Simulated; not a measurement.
# Si8Hf4, a composed functional: a self-consistent calculation at fixed positions

Program: an electronic-structure code (development build), plane waves with its own PAW datasets. The cell is a slab in vacuum. It was generated, and needn't be a real material.

## Input

Lengths are in Å, energies in eV and positions fractional. Keys for the starting density, mixing and convergence are left out.

```yaml
crystal:
  lattice:
    - [3.583664, 0.0, 0.0]
    - [-0.057667, -7.431889, 0.0]
    - [0.0, 0.0, 19.606087]
  atoms:
    - { symbol: Si, position: [0.80337, 0.214168, 0.145228] }
    - { symbol: Si, position: [0.737962, 0.304856, 0.315674] }
    - { symbol: Si, position: [0.224729, 0.005315, 0.162476] }
    - { symbol: Si, position: [0.216934, 0.066766, 0.34943] }
    - { symbol: Hf, position: [0.75061, 0.84381, 0.083928] }
    - { symbol: Hf, position: [0.770077, 0.95252, 0.264829] }
    - { symbol: Hf, position: [0.262856, 0.218858, 0.049328] }
    - { symbol: Hf, position: [0.303583, 0.369213, 0.223621] }
    - { symbol: Si, position: [0.753869, 0.485487, 0.032857] }
    - { symbol: Si, position: [0.726039, 0.659029, 0.183095] }
    - { symbol: Si, position: [0.25067, 0.584741, 0.097204] }
    - { symbol: Si, position: [0.303086, 0.670701, 0.286281] }
kpoints:
  mp_grid: { grid: [5, 3, 1], shift: [0.5, 0.0, 0.0] }
magnetization:
  spin_polarized: false
scf:
  occupations: { method: fermi_dirac, width: 0.0376 }
  lower_state_search: "off"
hamiltonian:
  pseudopotentials: { kind: paw }
  xc: { exchange: { rpw86: 0.23, pbe: 0.77 }, correlation: pbesol }
basis:
  ecutwfc: 420
```

## Result

- Free energy: -68130.8466 eV per cell, -5677.5706 eV per atom (its zero depends on the PAW datasets)
- Energy extrapolated to zero smearing: -68130.8301 eV per cell
- Valence electrons: 136
- k-points at the start of the run: 8
- Spin: not polarised

Electrons near each atom are the smooth valence density's integral over a sphere (radii in Å: Si 1.40, Hf 1.40). The spheres may overlap, only waves up to 11 Å⁻¹ are summed, and the values aren't ionic charges.

| Atom | Electrons |
|---|---|
| Si 1 | 3.91 |
| Si 2 | 3.35 |
| Si 3 | 3.88 |
| Si 4 | 3.28 |
| Hf 5 | 24.26 |
| Hf 6 | 24.24 |
| Hf 7 | 24.09 |
| Hf 8 | 24.31 |
| Si 9 | 3.56 |
| Si 10 | 3.73 |
| Si 11 | 3.85 |
| Si 12 | 3.28 |

Long-wave Fourier components of the smooth valence density, as its integral over the cell times exp(-iG·r), in electrons:

| h k l | d, Å | Re | Im |
|---|---|---|---|
| 0 0 1 | 19.606 | 56.7 | -95.1 |
| 0 0 2 | 9.803 | -22.6 | -46.1 |
| 0 1 0 | 7.432 | 21.1 | -14.8 |
| 0 1 1 | 6.949 | -1.57 | -21.2 |
| 0 1 -1 | 6.949 | 13.8 | 7.02 |
| 0 0 3 | 6.535 | 9.51 | -1.89 |
| 0 1 2 | 5.922 | -0.73 | -2.22 |
| 0 1 -2 | 5.922 | 1.22 | 1.68 |
| 0 1 3 | 4.908 | 19.8 | -13.4 |
| 0 1 -3 | 4.908 | 5.57 | 2.21 |
| 0 0 4 | 4.902 | 28.7 | -37.7 |
| 0 1 4 | 4.092 | 4.88 | -44.6 |
| 0 1 -4 | 4.092 | -6.74 | 6.67 |
| 0 0 5 | 3.921 | -14.1 | -57.0 |

This state isn't known to be the ground state.
